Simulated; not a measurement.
# Ba3Cr2O8, a composed functional: a self-consistent calculation at fixed positions

Program: an electronic-structure code (development build), plane waves with its own PAW datasets. The cell is a slab in vacuum. It was generated, and needn't be a real material.

## Input

Lengths are in Å, energies in eV and positions fractional. Keys for the starting density, mixing and convergence are left out.

```yaml
crystal:
  lattice:
    - [5.802397, 0.0, 0.0]
    - [2.907453, 7.384977, 0.0]
    - [0.0, 0.0, 21.00155061]
  atoms:
    - { symbol: Ba, position: [0.793448, 0.920775, 0.49843674] }
    - { symbol: Ba, position: [0.076523, 0.339442, 0.4522941] }
    - { symbol: Ba, position: [0.509665, 0.497783, 0.54778829] }
    - { symbol: Cr, position: [0.371823, 0.762345, 0.40473202] }
    - { symbol: Cr, position: [0.215362, 0.086794, 0.59526798] }
    - { symbol: O, position: [0.249403, 0.989704, 0.42502139] }
    - { symbol: O, position: [0.322274, 0.864821, 0.57904742] }
    - { symbol: O, position: [0.415333, 0.184692, 0.56143364] }
    - { symbol: O, position: [0.618861, 0.271967, 0.44834664] }
    - { symbol: O, position: [0.887383, 0.183502, 0.56086961] }
    - { symbol: O, position: [0.158687, 0.656796, 0.43728175] }
    - { symbol: O, position: [0.678045, 0.654972, 0.44036032] }
    - { symbol: O, position: [0.951175, 0.588083, 0.55024741] }
kpoints:
  mp_grid: { grid: [4, 3, 1], shift: [0.5, 0.0, 0.0] }
magnetization:
  spin_polarized: false
scf:
  occupations: { method: fermi_dirac }
  lower_state_search: "off"
hamiltonian:
  pseudopotentials: { kind: paw }
  xc: { exchange: r2scan, correlation: pbe }
efield:
  axis: 3
  dipole_correction: true
basis:
  ecutwfc: 500
```

## Result

- Free energy: -29206.3125 eV per cell, -2246.6394 eV per atom (its zero depends on the PAW datasets)
- Energy extrapolated to zero smearing: -29206.1062 eV per cell
- Valence electrons: 106
- k-points at the start of the run: 6
- Spin: not polarised

Electrons near each atom are the smooth valence density's integral over a sphere (radii in Å: Ba 1.40, Cr 1.40, O 0.95). The spheres may overlap, only waves up to 11 Å⁻¹ are summed, and the values aren't ionic charges.

| Atom | Electrons |
|---|---|
| Ba 1 | 7.35 |
| Ba 2 | 7.34 |
| Ba 3 | 7.34 |
| Cr 4 | 14.22 |
| Cr 5 | 14.49 |
| O 6 | 5.63 |
| O 7 | 5.66 |
| O 8 | 5.63 |
| O 9 | 5.46 |
| O 10 | 5.58 |
| O 11 | 5.58 |
| O 12 | 5.60 |
| O 13 | 5.46 |

Long-wave Fourier components of the smooth valence density, as its integral over the cell times exp(-iG·r), in electrons:

| h k l | d, Å | Re | Im |
|---|---|---|---|
| 0 0 1 | 21.002 | -95.3 | -0.01 |
| 0 0 2 | 10.501 | 66.9 | 0.09 |
| 0 1 0 | 7.385 | 8.63 | 4.02 |
| 0 0 3 | 7.000 | -29.7 | -0.27 |
| 0 1 1 | 6.967 | 5.24 | 3.50 |
| 0 1 -1 | 6.967 | -18.1 | -9.34 |
| 0 1 2 | 6.041 | -18.3 | -10.4 |
| 0 1 -2 | 6.041 | 19.9 | 10.6 |
| 1 1 0 | 5.402 | 4.88 | -21.7 |
| 1 0 0 | 5.399 | -5.69 | -20.1 |
| 0 0 4 | 5.250 | -5.64 | 0.52 |
| 1 1 1 | 5.232 | -2.83 | 12.2 |
| 1 1 -1 | 5.232 | -4.87 | 22.0 |
| 1 0 1 | 5.229 | 5.46 | 19.3 |

This state isn't known to be the ground state.
